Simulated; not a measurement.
# Li4Te2O6, a composed functional: a self-consistent calculation at fixed positions

Program: an electronic-structure code (development build), plane waves with its own PAW datasets. The cell matches entry 1537117 of the Crystallography Open Database, at 0.985 times its volume per atom.

## Input

Lengths are in Å, energies in eV and positions fractional. Keys for the starting density, mixing and convergence are left out.

```yaml
crystal:
  lattice:
    - [2.51694962, 4.75534354, 0.0]
    - [2.51694962, -4.75534354, 0.0]
    - [1.3082169, 0.0, -13.58639454]
  atoms:
    - { symbol: Li, position: [0.9587, 0.6381, 0.0651] }
    - { symbol: Li, position: [0.3619, 0.0413, 0.9349] }
    - { symbol: Li, position: [0.0413, 0.3619, 0.9349] }
    - { symbol: Li, position: [0.6381, 0.9587, 0.0651] }
    - { symbol: Te, position: [0.2604, 0.2604, 0.1604] }
    - { symbol: Te, position: [0.7396, 0.7396, 0.8396] }
    - { symbol: O, position: [0.3334, 0.0338, 0.0815] }
    - { symbol: O, position: [0.9662, 0.6666, 0.9185] }
    - { symbol: O, position: [0.6666, 0.9662, 0.9185] }
    - { symbol: O, position: [0.0338, 0.3334, 0.0815] }
    - { symbol: O, position: [0.6414, 0.6414, 0.136] }
    - { symbol: O, position: [0.3586, 0.3586, 0.864] }
kpoints:
  mp_grid: { grid: [4, 4, 2], shift: [0.5, 0.5, 0.0] }
magnetization:
  spin_polarized: false
scf:
  occupations: { method: fermi_dirac }
  lower_state_search: "off"
hamiltonian:
  pseudopotentials: { kind: paw }
  xc: { exchange: rpbe, correlation: pbe }
basis:
  ecutwfc: 420
```

## Result

- Free energy: -18219.5921 eV per cell, -1518.2993 eV per atom (its zero depends on the PAW datasets)
- Energy extrapolated to zero smearing: -18219.5921 eV per cell
- Valence electrons: 80
- k-points at the start of the run: 12
- Spin: not polarised

Electrons near each atom are the smooth valence density's integral over a sphere (radii in Å: Li 1.40, Te 1.40, O 0.95). The spheres may overlap, only waves up to 11 Å⁻¹ are summed, and the values aren't ionic charges.

| Atom | Electrons |
|---|---|
| Li 1 | 3.70 |
| Li 2 | 3.70 |
| Li 3 | 3.70 |
| Li 4 | 3.70 |
| Te 5 | 14.83 |
| Te 6 | 14.83 |
| O 7 | 5.79 |
| O 8 | 5.79 |
| O 9 | 5.79 |
| O 10 | 5.79 |
| O 11 | 5.71 |
| O 12 | 5.71 |

Long-wave Fourier components of the smooth valence density, as its integral over the cell times exp(-iG·r), in electrons:

| h k l | d, Å | Re | Im |
|---|---|---|---|
| 0 0 1 | 13.586 | 55.6 | 0.00 |
| 0 0 2 | 6.793 | 5.51 | 0.00 |
| 1 -1 0 | 4.755 | 25.0 | 0.00 |
| 0 0 3 | 4.529 | -29.2 | 0.00 |
| 1 -1 1 | 4.488 | 10.5 | 0.00 |
| 1 -1 -1 | 4.488 | 10.5 | 0.00 |
| 0 1 0 | 4.433 | -1.74 | 0.00 |
| 1 0 0 | 4.433 | -1.74 | 0.00 |
| 0 1 1 | 4.324 | -16.8 | 0.00 |
| 1 0 1 | 4.324 | -16.8 | 0.00 |
| 0 1 -1 | 4.113 | 17.3 | 0.00 |
| 1 0 -1 | 4.113 | 17.3 | 0.00 |
| 1 -1 2 | 3.896 | -17.0 | 0.00 |
| 1 -1 -2 | 3.896 | -17.0 | 0.00 |

This state isn't known to be the ground state.
